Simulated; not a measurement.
# Cs2Sb2O4, r2SCAN: a self-consistent calculation at fixed positions

Program: an electronic-structure code (development build), plane waves with its own PAW datasets. The cell matches entry 2007633 of the Crystallography Open Database, at 1.018 times its volume per atom.

## Input

Lengths are in Å, energies in eV and positions fractional. Keys for the starting density, mixing and convergence are left out.

```yaml
crystal:
  lattice:
    - [4.07468715, 4.91458878, 0.0]
    - [4.07468715, -4.91458878, 0.0]
    - [2.96385048, 0.0, -4.7616252]
  atoms:
    - { symbol: Cs, position: [0.64782, 0.35218, 0.75] }
    - { symbol: Cs, position: [0.35218, 0.64782, 0.25] }
    - { symbol: Sb, position: [0.08025, 0.91975, 0.75] }
    - { symbol: Sb, position: [0.91975, 0.08025, 0.25] }
    - { symbol: O, position: [0.7868, 0.8742, 0.7015] }
    - { symbol: O, position: [0.1258, 0.2132, 0.7985] }
    - { symbol: O, position: [0.2132, 0.1258, 0.2985] }
    - { symbol: O, position: [0.8742, 0.7868, 0.2015] }
kpoints:
  mp_grid: { grid: [3, 3, 4], shift: [0.5, 0.5, 0.0] }
magnetization:
  spin_polarized: false
scf:
  occupations: { method: gaussian, width: 0.0981 }
  lower_state_search: "off"
hamiltonian:
  pseudopotentials: { kind: paw }
  xc: r2scan
basis:
  ecutwfc: 500
```

## Result

- Free energy: -26647.1055 eV per cell, -3330.8882 eV per atom (its zero depends on the PAW datasets)
- Energy extrapolated to zero smearing: -26647.1055 eV per cell
- Valence electrons: 72
- k-points at the start of the run: 14
- Spin: not polarised

Electrons near each atom are the smooth valence density's integral over a sphere (radii in Å: Cs 1.40, Sb 1.40, O 0.95). The spheres may overlap, only waves up to 11 Å⁻¹ are summed, and the values aren't ionic charges.

| Atom | Electrons |
|---|---|
| Cs 1 | 6.69 |
| Cs 2 | 6.69 |
| Sb 3 | 13.41 |
| Sb 4 | 13.41 |
| O 5 | 5.73 |
| O 6 | 5.73 |
| O 7 | 5.73 |
| O 8 | 5.73 |

Long-wave Fourier components of the smooth valence density, as the integral over the cell of the density times exp(-iG·r), in electrons:

| h k l | d, Å | Re | Im |
|---|---|---|---|
| 0 1 0 | 5.658 | 24.7 | 0.00 |
| 1 0 0 | 5.658 | 24.7 | 0.00 |
| 1 -1 0 | 4.915 | 28.0 | 0.00 |
| 0 1 1 | 4.808 | -1.15 | 0.00 |
| 1 0 1 | 4.808 | 1.15 | 0.00 |
| 1 1 0 | 3.459 | 16.7 | 0.00 |
| 1 -1 1 | 3.420 | 13.9 | 0.00 |
| 1 -1 -1 | 3.420 | -13.9 | 0.00 |
| 0 2 1 | 3.087 | -28.8 | 0.00 |
| 2 0 1 | 3.087 | 28.8 | 0.00 |
| 0 1 -1 | 3.051 | 0.30 | 0.00 |
| 1 0 -1 | 3.051 | -0.30 | 0.00 |
| 1 -2 0 | 2.961 | 11.9 | 0.00 |
| 2 -1 0 | 2.961 | 11.9 | 0.00 |

This state isn't known to be the ground state.
